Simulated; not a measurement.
# Br4Rb2I2Pd, a composed functional: a self-consistent calculation at fixed positions

Program: an electronic-structure code (development build), plane waves with its own PAW datasets. The cell is strained, with displaced atoms. It was generated, and needn't be a real material.

## Input

Lengths are in Å, energies in eV and positions fractional. Keys for the starting density, mixing and convergence are left out.

```yaml
crystal:
  lattice:
    - [-4.20106, 4.189307, 4.518116]
    - [4.210004, -4.188918, 4.526089]
    - [4.190393, 4.17825, -4.517753]
  atoms:
    - { symbol: Br, position: [0.216532, 0.195756, 0.425946] }
    - { symbol: Br, position: [0.243119, 0.786793, 0.990655] }
    - { symbol: Br, position: [0.85185, 0.818196, 0.626157] }
    - { symbol: Br, position: [0.844724, 0.22994, 0.020686] }
    - { symbol: Rb, position: [0.255669, 0.738302, 0.510177] }
    - { symbol: Rb, position: [0.817867, 0.303742, 0.523957] }
    - { symbol: I, position: [0.34271, 0.385314, 0.041733] }
    - { symbol: I, position: [0.62089, 0.681583, 0.003599] }
    - { symbol: Pd, position: [0.053158, 0.026704, 0.043937] }
kpoints:
  mp_grid: { grid: [3, 3, 3], shift: [0.5, 0.0, 0.0] }
magnetization:
  spin_polarized: false
scf:
  occupations: { method: fermi_dirac }
  lower_state_search: "off"
hamiltonian:
  pseudopotentials: { kind: paw }
  xc:
    exchange: { pbe: { weight: 1.0, kappa: 0.612, mu: 0.2217 } }
    correlation: lyp
basis:
  ecutwfc: 420
```

## Result

- Free energy: -39635.2858 eV per cell, -4403.9206 eV per atom (its zero depends on the PAW datasets)
- Energy extrapolated to zero smearing: -39635.2838 eV per cell
- Valence electrons: 98
- k-points at the start of the run: 14
- Spin: not polarised

Electrons near each atom are the smooth valence density's integral over a sphere (radii in Å: Br 1.40, Rb 1.40, I 1.40, Pd 1.40). The spheres may overlap, only waves up to 11 Å⁻¹ are summed, and the values aren't ionic charges.

| Atom | Electrons |
|---|---|
| Br 1 | 6.21 |
| Br 2 | 6.08 |
| Br 3 | 6.09 |
| Br 4 | 6.09 |
| Rb 5 | 7.42 |
| Rb 6 | 7.42 |
| I 7 | 15.04 |
| I 8 | 15.04 |
| Pd 9 | 17.40 |

Long-wave Fourier components of the smooth valence density, as its integral over the cell times exp(-iG·r), in electrons:

| h k l | d, Å | Re | Im |
|---|---|---|---|
| 0 1 0 | 6.161 | 1.99 | 1.11 |
| 1 0 -1 | 6.149 | 3.05 | -5.48 |
| 1 0 0 | 6.142 | 7.08 | -9.98 |
| 0 1 -1 | 6.142 | 9.41 | 2.92 |
| 1 -1 0 | 5.936 | 30.7 | 8.27 |
| 0 0 1 | 5.921 | 32.2 | -5.83 |
| 1 1 -1 | 4.522 | 12.4 | -4.45 |
| 1 -1 -1 | 4.200 | 32.3 | 14.6 |
| 1 -1 1 | 4.184 | 34.5 | 0.31 |
| 0 2 -1 | 3.599 | 14.1 | 1.33 |
| 1 1 0 | 3.596 | 16.8 | -10.2 |
| 2 0 -1 | 3.595 | 16.1 | -9.54 |
| 1 1 -2 | 3.591 | 12.5 | -5.13 |
| 1 -2 0 | 3.472 | 2.12 | -5.76 |

This state isn't known to be the ground state.
